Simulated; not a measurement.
# CoS2Cr, r2SCAN: a self-consistent calculation at fixed positions

Program: an electronic-structure code (development build), plane waves with its own PAW datasets. The cell is a known structure type with other elements put in, at an estimated volume. It was generated, and needn't be a real material.

## Input

Lengths are in Å, energies in eV and positions fractional. Keys for the starting density, mixing and convergence are left out.

```yaml
crystal:
  lattice:
    - [4.062318, 0.0, 0.0]
    - [0.0, 4.062318, 0.0]
    - [0.0, 0.0, 3.984667]
  atoms:
    - { symbol: Co, position: [0.5, 0.5, 0.0] }
    - { symbol: S, position: [0.0, 0.5, 0.5] }
    - { symbol: S, position: [0.5, 0.0, 0.5] }
    - { symbol: Cr, position: [0.0, 0.0, 0.0] }
kpoints:
  mp_grid: { grid: [5, 5, 5], shift: [0.5, 0.5, 0.5] }
magnetization:
  spin_polarized: false
scf:
  occupations: { method: gaussian, width: 0.0582 }
  lower_state_search: "off"
hamiltonian:
  pseudopotentials: { kind: paw }
  xc: r2scan
basis:
  ecutwfc: 500
```

## Result

- Free energy: -10321.0116 eV per cell, -2580.2529 eV per atom (its zero depends on the PAW datasets)
- Energy extrapolated to zero smearing: -10321.0036 eV per cell
- Valence electrons: 43
- k-points at the start of the run: 18
- Spin: not polarised

Electrons near each atom are the smooth valence density's integral over a sphere (radii in Å: Co 1.39, S 1.32, Cr 1.40). The spheres may overlap, only waves up to 11 Å⁻¹ are summed, and the values aren't ionic charges.

| Atom | Electrons |
|---|---|
| Co 1 | 16.10 |
| S 2 | 5.11 |
| S 3 | 5.11 |
| Cr 4 | 12.77 |

Long-wave Fourier components of the smooth valence density, as its integral over the cell times exp(-iG·r), in electrons:

| h k l | d, Å | Re | Im |
|---|---|---|---|
| 0 1 0 | 4.062 | -3.29 | 0.00 |
| 1 0 0 | 4.062 | -3.29 | 0.00 |
| 0 0 1 | 3.985 | 17.6 | 0.00 |
| 1 1 0 | 2.873 | 16.6 | 0.00 |
| 1 -1 0 | 2.873 | 16.6 | 0.00 |
| 0 1 1 | 2.845 | -3.29 | 0.00 |
| 0 1 -1 | 2.845 | -3.29 | 0.00 |
| 1 0 1 | 2.845 | -3.29 | 0.00 |
| 1 0 -1 | 2.845 | -3.29 | 0.00 |
| 1 1 1 | 2.330 | 21.3 | 0.00 |
| 1 1 -1 | 2.330 | 21.3 | 0.00 |
| 1 -1 1 | 2.330 | 21.3 | 0.00 |
| 1 -1 -1 | 2.330 | 21.3 | 0.00 |
| 0 2 0 | 2.031 | 18.1 | 0.00 |

This state isn't known to be the ground state.
